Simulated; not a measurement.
# B2Co3HfBe5Te5, PBE: a self-consistent calculation at fixed positions

Program: an electronic-structure code (development build), plane waves with its own PAW datasets. The cell is a stack of two films. It was generated, and needn't be a real material.

## Input

Lengths are in Å, energies in eV and positions fractional. Keys for the starting density, mixing and convergence are left out.

```yaml
crystal:
  lattice:
    - [4.343937, 0.097884, -0.048525]
    - [-0.07772, -3.58624, 0.072532]
    - [-0.204638, -0.385241, 18.739953]
  atoms:
    - { symbol: B, position: [0.069649, 0.411312, 0.098785] }
    - { symbol: B, position: [0.560085, 0.45496, 0.183814] }
    - { symbol: Co, position: [0.341586, 0.932442, 0.152321] }
    - { symbol: Co, position: [0.090665, 0.879594, 0.039805] }
    - { symbol: Co, position: [0.84249, 0.866297, 0.157255] }
    - { symbol: Hf, position: [0.591726, 0.385443, 0.041345] }
    - { symbol: Be, position: [0.172567, 0.856561, 0.256528] }
    - { symbol: Be, position: [0.667054, 0.371661, 0.400485] }
    - { symbol: Be, position: [0.115036, 0.835254, 0.560684] }
    - { symbol: Be, position: [0.682636, 0.38184, 0.714179] }
    - { symbol: Be, position: [0.145024, 0.840036, 0.855074] }
    - { symbol: Te, position: [0.1425, 0.297086, 0.328567] }
    - { symbol: Te, position: [0.71208, 0.845686, 0.477376] }
    - { symbol: Te, position: [0.170948, 0.339098, 0.642178] }
    - { symbol: Te, position: [0.723056, 0.898231, 0.79726] }
    - { symbol: Te, position: [0.140429, 0.326151, 0.940673] }
kpoints:
  mp_grid: { grid: [4, 5, 1], shift: [0.0, 0.5, 0.5] }
magnetization:
  spin_polarized: false
scf:
  occupations: { method: fermi_dirac }
  lower_state_search: "off"
hamiltonian:
  pseudopotentials: { kind: paw }
  xc: pbe
basis:
  ecutwfc: 420
```

## Result

- Free energy: -66772.9769 eV per cell, -4173.3111 eV per atom (its zero depends on the PAW datasets)
- Energy extrapolated to zero smearing: -66772.8405 eV per cell
- Valence electrons: 173
- k-points at the start of the run: 11
- Spin: not polarised

Electrons near each atom are the smooth valence density's integral over a sphere (radii in Å: B 1.15, Co 1.39, Hf 1.40, Be 1.31, Te 1.40). The spheres may overlap, only waves up to 11 Å⁻¹ are summed, and the values aren't ionic charges.

| Atom | Electrons |
|---|---|
| B 1 | 2.90 |
| B 2 | 2.64 |
| Co 3 | 17.44 |
| Co 4 | 17.28 |
| Co 5 | 17.26 |
| Hf 6 | 24.07 |
| Be 7 | 2.30 |
| Be 8 | 1.97 |
| Be 9 | 1.92 |
| Be 10 | 1.86 |
| Be 11 | 2.12 |
| Te 12 | 14.35 |
| Te 13 | 14.33 |
| Te 14 | 14.28 |
| Te 15 | 14.39 |
| Te 16 | 14.43 |

Long-wave Fourier components of the smooth valence density, as its integral over the cell times exp(-iG·r), in electrons:

| h k l | d, Å | Re | Im |
|---|---|---|---|
| 0 0 1 | 18.725 | 47.3 | -25.0 |
| 0 0 2 | 9.363 | 22.5 | -33.2 |
| 0 0 3 | 6.242 | 2.75 | -29.4 |
| 0 0 4 | 4.681 | -4.74 | -9.03 |
| 1 0 0 | 4.340 | 11.9 | -2.94 |
| 1 0 -1 | 4.247 | 3.32 | -4.92 |
| 1 0 1 | 4.209 | -7.59 | -2.60 |
| 1 0 -2 | 3.969 | 0.98 | -2.59 |
| 1 0 2 | 3.907 | -8.33 | 9.45 |
| 0 0 5 | 3.745 | 8.80 | -2.44 |
| 1 0 -3 | 3.599 | -11.9 | -51.0 |
| 0 1 0 | 3.581 | 15.1 | -1.63 |
| 0 1 1 | 3.544 | 11.3 | -10.6 |
| 1 0 3 | 3.529 | 41.2 | -20.2 |

This state isn't known to be the ground state.
